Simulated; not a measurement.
# Ca2W2O8, RPBE: a self-consistent calculation at fixed positions

Program: an electronic-structure code (development build), plane waves with its own PAW datasets. The cell matches entry 9009627 of the Crystallography Open Database, at 1.037 times its volume per atom.

## Input

Lengths are in Å, energies in eV and positions fractional. Keys for the starting density, mixing and convergence are left out.

```yaml
crystal:
  lattice:
    - [-2.65321718, 2.65321718, 5.75576422]
    - [2.65321718, -2.65321718, 5.75576422]
    - [2.65321718, 2.65321718, -5.75576422]
  atoms:
    - { symbol: Ca, position: [0.875, 0.625, 0.25] }
    - { symbol: Ca, position: [0.125, 0.375, 0.75] }
    - { symbol: W, position: [0.375, 0.125, 0.25], spin: 1.0 }
    - { symbol: W, position: [0.625, 0.875, 0.75], spin: 1.0 }
    - { symbol: O, position: [0.2197, 0.3647, 0.1526] }
    - { symbol: O, position: [0.8647, 0.2121, 0.145] }
    - { symbol: O, position: [0.7121, 0.0671, 0.3474] }
    - { symbol: O, position: [0.5671, 0.7197, 0.355] }
    - { symbol: O, position: [0.7803, 0.6353, 0.8474] }
    - { symbol: O, position: [0.1353, 0.7879, 0.855] }
    - { symbol: O, position: [0.2879, 0.9329, 0.6526] }
    - { symbol: O, position: [0.4329, 0.2803, 0.645] }
kpoints:
  mp_grid: { grid: [4, 4, 5], shift: [0.0, 0.0, 0.5] }
magnetization:
  spin_polarized: true
scf:
  occupations: { method: fermi_dirac }
hamiltonian:
  pseudopotentials: { kind: paw }
  xc: rpbe
basis:
  ecutwfc: 420
```

## Result

- Free energy: -29002.8426 eV per cell, -2416.9035 eV per atom (its zero depends on the PAW datasets)
- Energy extrapolated to zero smearing: -29002.8426 eV per cell
- Valence electrons: 96
- k-points at the start of the run: 42
- Spin: collinear, with every site's spin moment under 0.01 μB

Electrons near each atom are the smooth valence density's integral over a sphere (radii in Å: Ca 1.40, W 1.40, O 0.95). The spheres may overlap, only waves up to 11 Å⁻¹ are summed, and the values aren't ionic charges.

| Atom | Electrons |
|---|---|
| Ca 1 | 8.45 |
| Ca 2 | 8.45 |
| W 3 | 13.35 |
| W 4 | 13.35 |
| O 5 | 5.73 |
| O 6 | 5.73 |
| O 7 | 5.73 |
| O 8 | 5.73 |
| O 9 | 5.73 |
| O 10 | 5.73 |
| O 11 | 5.73 |
| O 12 | 5.73 |

Long-wave Fourier components of the smooth valence density, as its integral over the cell times exp(-iG·r), in electrons:

| h k l | d, Å | Re | Im |
|---|---|---|---|
| 0 1 0 | 4.819 | 7.12 | 0.00 |
| 0 1 -1 | 4.819 | 7.12 | 0.00 |
| 1 0 0 | 4.819 | -7.12 | 0.00 |
| 1 0 -1 | 4.819 | 7.12 | 0.00 |
| 1 1 0 | 3.143 | -26.8 | 0.00 |
| 0 2 -1 | 3.143 | 26.8 | 0.00 |
| 1 1 -2 | 3.143 | 26.8 | 0.00 |
| 2 0 -1 | 3.143 | -26.8 | 0.00 |
| 1 2 -1 | 3.109 | -8.49 | 0.00 |
| 2 1 -1 | 3.109 | -8.49 | 0.00 |
| 1 2 -2 | 3.109 | 8.49 | 0.00 |
| 2 1 -2 | 3.109 | -8.49 | 0.00 |
| 2 2 -2 | 2.878 | -1.57 | 0.00 |
| 1 -1 1 | 2.653 | -1.22 | 0.00 |

This state isn't known to be the ground state.
